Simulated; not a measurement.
# Te4Cr3, r2SCAN: a self-consistent calculation at fixed positions

Program: an electronic-structure code (development build), plane waves with its own PAW datasets. The cell is a known structure type with other elements put in, at an estimated volume. It was generated, and needn't be a real material.

## Input

Lengths are in Å, energies in eV and positions fractional. Keys for the starting density, mixing and convergence are left out.

```yaml
crystal:
  lattice:
    - [0.0, 3.690304, 0.0]
    - [7.002637, -1.845152, 0.0]
    - [3.015649, 0.0, -5.918552]
  atoms:
    - { symbol: Te, position: [0.107, 0.214, 0.555] }
    - { symbol: Te, position: [0.893, 0.786, 0.445] }
    - { symbol: Cr, position: [0.0, 0.0, 0.0] }
    - { symbol: Te, position: [0.637, 0.274, 0.031] }
    - { symbol: Te, position: [0.363, 0.726, 0.969] }
    - { symbol: Cr, position: [0.253, 0.506, 0.7] }
    - { symbol: Cr, position: [0.747, 0.494, 0.3] }
kpoints:
  mp_grid: { grid: [5, 3, 3], shift: [0.5, 0.5, 0.0] }
magnetization:
  spin_polarized: false
scf:
  occupations: { method: fermi_dirac }
  lower_state_search: "off"
hamiltonian:
  pseudopotentials: { kind: paw }
  xc: r2scan
basis:
  ecutwfc: 500
```

## Result

- Free energy: -38125.7553 eV per cell, -5446.5365 eV per atom (its zero depends on the PAW datasets)
- Energy extrapolated to zero smearing: -38125.5973 eV per cell
- Valence electrons: 106
- k-points at the start of the run: 23
- Spin: not polarised

Electrons near each atom are the smooth valence density's integral over a sphere (radii in Å: Te 1.40, Cr 1.40). The spheres may overlap, only waves up to 11 Å⁻¹ are summed, and the values aren't ionic charges.

| Atom | Electrons |
|---|---|
| Te 1 | 14.23 |
| Te 2 | 14.23 |
| Cr 3 | 13.33 |
| Te 4 | 14.19 |
| Te 5 | 14.19 |
| Cr 6 | 13.30 |
| Cr 7 | 13.30 |

Long-wave Fourier components of the smooth valence density, as its integral over the cell times exp(-iG·r), in electrons:

| h k l | d, Å | Re | Im |
|---|---|---|---|
| 0 1 0 | 6.239 | -10.5 | 0.00 |
| 0 0 1 | 5.919 | 5.81 | 0.00 |
| 0 1 1 | 5.808 | 13.2 | 0.00 |
| 0 1 -1 | 3.562 | 6.89 | 0.00 |
| 1 0 0 | 3.539 | 12.7 | 0.00 |
| 1 -1 0 | 3.539 | 12.7 | 0.00 |
| 0 2 1 | 3.490 | 7.87 | 0.00 |
| 0 1 2 | 3.320 | 6.88 | 0.00 |
| 1 0 1 | 3.226 | 8.36 | 0.00 |
| 1 -1 -1 | 3.226 | 8.36 | 0.00 |
| 0 2 0 | 3.120 | -7.24 | 0.00 |
| 0 0 2 | 2.959 | 25.7 | 0.00 |
| 0 2 2 | 2.904 | -38.1 | 0.00 |
| 1 0 -1 | 2.878 | -39.4 | 0.00 |

This state isn't known to be the ground state.
